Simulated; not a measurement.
# ReCaBa2O6, r2SCAN +U with spin-orbit coupling: a self-consistent calculation at fixed positions

Program: an electronic-structure code (development build), plane waves with its own PAW datasets. The cell is a known structure type with other elements put in, at an estimated volume. It was generated, and needn't be a real material.

## Input

Lengths are in Å, energies in eV and positions fractional. Keys for the starting density, mixing and convergence are left out.

```yaml
crystal:
  lattice:
    - [0.0, 4.22740451, 4.22740451]
    - [4.22740451, 0.0, 4.22740451]
    - [4.22740451, 4.22740451, 0.0]
  atoms:
    - { symbol: Re, position: [0.0, 0.0, 0.0] }
    - { symbol: Ca, position: [0.5, 0.5, 0.5] }
    - { symbol: Ba, position: [0.25, 0.25, 0.25] }
    - { symbol: Ba, position: [0.75, 0.75, 0.75] }
    - { symbol: O, position: [0.769669012, 0.230330988, 0.230330988] }
    - { symbol: O, position: [0.230330988, 0.769669012, 0.769669012] }
    - { symbol: O, position: [0.230330988, 0.769669012, 0.230330988] }
    - { symbol: O, position: [0.769669012, 0.230330988, 0.769669012] }
    - { symbol: O, position: [0.230330988, 0.230330988, 0.769669012] }
    - { symbol: O, position: [0.769669012, 0.769669012, 0.230330988] }
kpoints:
  mp_grid: { grid: [4, 4, 4], shift: [0.0, 0.0, 0.0] }
magnetization:
  noncollinear: true
  spin_orbit: true
scf:
  occupations: { method: fermi_dirac }
hamiltonian:
  pseudopotentials: { kind: paw_fr }
  xc: r2scan
  hubbard:
    projectors: all-electron-ortho-atomic
    sites: [{ species: Re, l: d, u_eff: 1.81 }]
basis:
  ecutwfc: 500
```

## Result

- Free energy: -28000.7566 eV per cell, -2800.0757 eV per atom (its zero depends on the PAW datasets)
- Energy extrapolated to zero smearing: -28000.6808 eV per cell
- Valence electrons: 81
- k-points at the start of the run: 8
- Spin: spinor wavefunctions, with every site's spin moment under 0.01 μB

Electrons near each atom are the smooth valence density's integral over a sphere (radii in Å: Re 1.40, Ca 1.40, Ba 1.40, O 0.95). The spheres may overlap, only waves up to 11 Å⁻¹ are summed, and the values aren't ionic charges.

| Atom | Electrons |
|---|---|
| Re 1 | 14.38 |
| Ca 2 | 8.77 |
| Ba 3 | 7.33 |
| Ba 4 | 7.33 |
| O 5 | 5.72 |
| O 6 | 5.72 |
| O 7 | 5.72 |
| O 8 | 5.72 |
| O 9 | 5.72 |
| O 10 | 5.72 |

Eigenvalues of the Hubbard occupation matrices (spin and orbital together):

- Re 1 5d: 0.38 0.38 0.42 0.42 0.42 0.42 0.56 0.56 0.56 0.56

Long-wave Fourier components of the smooth valence density, as the integral over the cell of the density times exp(-iG·r), in electrons:

| h k l | d, Å | Re | Im |
|---|---|---|---|
| 0 1 0 | 4.881 | 7.74 | 0.00 |
| 1 0 0 | 4.881 | 7.74 | 0.00 |
| 1 1 1 | 4.881 | 7.74 | 0.00 |
| 0 0 1 | 4.881 | 7.74 | 0.00 |
| 0 1 1 | 4.227 | 17.6 | 0.00 |
| 1 0 1 | 4.227 | 17.6 | 0.00 |
| 1 1 0 | 4.227 | 17.6 | 0.00 |
| 0 1 -1 | 2.989 | 11.8 | 0.00 |
| 1 0 -1 | 2.989 | 11.8 | 0.00 |
| 1 1 2 | 2.989 | 11.8 | 0.00 |
| 1 2 1 | 2.989 | 11.8 | 0.00 |
| 1 -1 0 | 2.989 | 11.8 | 0.00 |
| 2 1 1 | 2.989 | 11.8 | 0.00 |
| 0 1 2 | 2.549 | 0.78 | 0.00 |

A later search on this cell and these settings reached a state 16 meV per atom lower, so the state above isn't the ground state.
